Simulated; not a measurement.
# Bi4Te4S4, r2SCAN with spin-orbit coupling: a self-consistent calculation at fixed positions

Program: an electronic-structure code (development build), plane waves with its own PAW datasets. The cell is a known structure type with other elements put in, then strained and with its atoms displaced. It was generated, and needn't be a real material.

## Input

Lengths are in Å, energies in eV and positions fractional. Keys for the starting density, mixing and convergence are left out.

```yaml
crystal:
  lattice:
    - [-0.03129, 5.452136, 5.357026]
    - [5.381944, -0.160747, 5.486482]
    - [5.275288, 5.474936, -0.05409]
  atoms:
    - { symbol: Bi, position: [0.108459, 0.092164, 0.089589] }
    - { symbol: Bi, position: [0.121508, 0.083066, 0.717611] }
    - { symbol: Bi, position: [0.729525, 0.090322, 0.099101] }
    - { symbol: Bi, position: [0.079774, 0.69857, 0.105505] }
    - { symbol: Te, position: [0.37935, 0.364393, 0.356952] }
    - { symbol: Te, position: [0.366739, 0.379831, 0.88943] }
    - { symbol: Te, position: [0.862399, 0.35407, 0.375288] }
    - { symbol: Te, position: [0.395598, 0.872837, 0.351274] }
    - { symbol: S, position: [0.863483, 0.883633, 0.875511] }
    - { symbol: S, position: [0.88078, 0.871724, 0.379919] }
    - { symbol: S, position: [0.414712, 0.850385, 0.845911] }
    - { symbol: S, position: [0.859271, 0.407811, 0.841963] }
kpoints:
  mp_grid: { grid: [3, 3, 3], shift: [0.5, 0.0, 0.0] }
magnetization:
  noncollinear: true
  spin_orbit: true
scf:
  occupations: { method: gaussian, width: 0.0453 }
hamiltonian:
  pseudopotentials: { kind: paw_fr }
  xc: r2scan
basis:
  ecutwfc: 500
```

## Result

- Free energy: -81055.4416 eV per cell, -6754.6201 eV per atom (its zero depends on the PAW datasets)
- Energy extrapolated to zero smearing: -81055.4375 eV per cell
- Valence electrons: 148
- k-points at the start of the run: 14
- Spin: spinor wavefunctions, with every site's spin moment under 0.01 μB

Electrons near each atom are the smooth valence density's integral over a sphere (radii in Å: Bi 1.40, Te 1.40, S 1.32). The spheres may overlap, only waves up to 11 Å⁻¹ are summed, and the values aren't ionic charges.

| Atom | Electrons |
|---|---|
| Bi 1 | 13.08 |
| Bi 2 | 13.11 |
| Bi 3 | 13.21 |
| Bi 4 | 13.09 |
| Te 5 | 14.06 |
| Te 6 | 14.07 |
| Te 7 | 14.04 |
| Te 8 | 14.06 |
| S 9 | 5.51 |
| S 10 | 5.53 |
| S 11 | 5.35 |
| S 12 | 5.29 |

Long-wave Fourier components of the smooth valence density, as its integral over the cell times exp(-iG·r), in electrons:

| h k l | d, Å | Re | Im |
|---|---|---|---|
| 0 1 0 | 6.437 | 16.0 | -20.9 |
| 0 0 1 | 6.270 | 17.5 | -23.9 |
| 1 0 0 | 6.239 | 12.5 | -19.4 |
| 1 1 1 | 6.193 | 15.9 | 20.9 |
| 1 0 1 | 5.540 | 17.3 | -1.85 |
| 1 1 0 | 5.446 | 13.6 | 0.01 |
| 0 1 1 | 5.343 | 12.1 | 0.25 |
| 0 1 -1 | 3.950 | 5.29 | 1.29 |
| 1 -1 0 | 3.895 | 6.21 | 0.19 |
| 1 2 1 | 3.840 | 3.35 | -1.67 |
| 2 1 1 | 3.821 | 5.74 | -3.58 |
| 1 1 2 | 3.799 | 5.89 | 5.81 |
| 1 0 -1 | 3.789 | 4.50 | -3.74 |
| 1 -1 1 | 3.384 | 9.01 | 21.1 |

This state isn't known to be the ground state.
